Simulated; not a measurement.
# Sr8Cu4O8Br7Cl, r2SCAN: a self-consistent calculation at fixed positions

Program: an electronic-structure code (development build), plane waves with its own PAW datasets. The cell is a crystal's, with a point defect. It was generated, and needn't be a real material.

## Input

Lengths are in Å, energies in eV and positions fractional. Keys for the starting density, mixing and convergence are left out.

```yaml
crystal:
  lattice:
    - [3.909412, 7.829566, 0.008571]
    - [7.812293, 0.003266, 0.004878]
    - [-1.959126, -1.964382, -8.37849]
  atoms:
    - { symbol: Sr, position: [0.301448, 0.153111, 0.196955] }
    - { symbol: Sr, position: [0.323179, 0.649585, 0.20868] }
    - { symbol: Sr, position: [0.782941, 0.403184, 0.216022] }
    - { symbol: Sr, position: [0.773472, 0.910529, 0.192704] }
    - { symbol: Sr, position: [0.195926, 0.096199, 0.781726] }
    - { symbol: Sr, position: [0.211251, 0.583936, 0.798552] }
    - { symbol: Sr, position: [0.688519, 0.342039, 0.787294] }
    - { symbol: Sr, position: [0.70914, 0.829896, 0.803353] }
    - { symbol: Cu, position: [0.99727, 0.991949, 0.987668] }
    - { symbol: Cu, position: [0.000686, 0.512642, 0.00969] }
    - { symbol: Cu, position: [0.504596, 0.261238, 0.005976] }
    - { symbol: Cu, position: [0.507447, 0.754057, 0.982934] }
    - { symbol: O, position: [0.251547, 0.370228, 0.004715] }
    - { symbol: O, position: [0.256845, 0.867113, 0.988074] }
    - { symbol: O, position: [0.761677, 0.118095, 0.011228] }
    - { symbol: O, position: [0.755222, 0.613019, 0.99449] }
    - { symbol: O, position: [0.00907, 0.241412, 0.01642] }
    - { symbol: O, position: [0.991435, 0.742879, 0.991651] }
    - { symbol: O, position: [0.483628, 0.011229, 0.993088] }
    - { symbol: O, position: [0.49993, 0.496379, 0.012396] }
    - { symbol: Br, position: [0.927651, 0.450901, 0.712356] }
    - { symbol: Br, position: [0.945006, 0.952909, 0.696432] }
    - { symbol: Br, position: [0.435288, 0.206409, 0.70662] }
    - { symbol: Br, position: [0.439937, 0.703981, 0.716724] }
    - { symbol: Br, position: [0.568422, 0.27711, 0.27897] }
    - { symbol: Br, position: [0.549723, 0.784945, 0.279626] }
    - { symbol: Br, position: [0.086853, 0.007459, 0.293994] }
    - { symbol: Cl, position: [0.07491, 0.52131, 0.31415] }
kpoints:
  mp_grid: { grid: [3, 3, 2], shift: [0.0, 0.5, 0.5] }
magnetization:
  spin_polarized: false
scf:
  occupations: { method: fermi_dirac }
  lower_state_search: "off"
hamiltonian:
  pseudopotentials: { kind: paw }
  xc: r2scan
basis:
  ecutwfc: 500
```

## Result

- Free energy: -80177.2455 eV per cell, -2863.4731 eV per atom (its zero depends on the PAW datasets)
- Energy extrapolated to zero smearing: -80177.1695 eV per cell
- Valence electrons: 260
- k-points at the start of the run: 9
- Spin: not polarised

Electrons near each atom are the smooth valence density's integral over a sphere (radii in Å: Sr 1.40, Cu 1.40, O 0.95, Br 1.40, Cl 1.28). The spheres may overlap, only waves up to 11 Å⁻¹ are summed, and the values aren't ionic charges.

| Atom | Electrons |
|---|---|
| Sr 1 | 8.22 |
| Sr 2 | 8.29 |
| Sr 3 | 8.16 |
| Sr 4 | 8.20 |
| Sr 5 | 8.18 |
| Sr 6 | 8.18 |
| Sr 7 | 8.18 |
| Sr 8 | 8.22 |
| Cu 9 | 19.27 |
| Cu 10 | 19.44 |
| Cu 11 | 19.61 |
| Cu 12 | 19.50 |
| O 13 | 5.71 |
| O 14 | 5.70 |
| O 15 | 5.73 |
| O 16 | 5.75 |
| O 17 | 5.67 |
| O 18 | 5.76 |
| O 19 | 5.74 |
| O 20 | 5.78 |
| Br 21 | 6.36 |
| Br 22 | 6.33 |
| Br 23 | 6.37 |
| Br 24 | 6.45 |
| Br 25 | 6.48 |
| Br 26 | 6.44 |
| Br 27 | 6.30 |
| Cl 28 | 6.30 |

Long-wave Fourier components of the smooth valence density, as the integral over the cell of the density times exp(-iG·r), in electrons:

| h k l | d, Å | Re | Im |
|---|---|---|---|
| 0 0 1 | 8.376 | 126 | 1.19 |
| 1 0 0 | 7.620 | -4.09 | 0.20 |
| 0 1 0 | 6.950 | -1.68 | 1.50 |
| 1 1 0 | 6.670 | 1.09 | 0.98 |
| 1 0 -1 | 6.415 | -3.11 | 0.13 |
| 1 1 -1 | 6.204 | -2.85 | 1.62 |
| 0 1 -1 | 5.645 | 3.59 | 0.41 |
| 0 1 1 | 5.094 | -3.71 | 4.75 |
| 1 0 1 | 5.086 | -2.55 | 4.21 |
| 1 1 1 | 4.589 | 1.08 | 4.29 |
| 1 -1 0 | 4.329 | 2.54 | -2.41 |
| 2 1 -1 | 4.263 | -1.30 | -2.46 |
| 0 0 2 | 4.188 | 32.6 | 1.23 |
| 1 1 -2 | 4.153 | -6.19 | 3.51 |

This state isn't known to be the ground state.
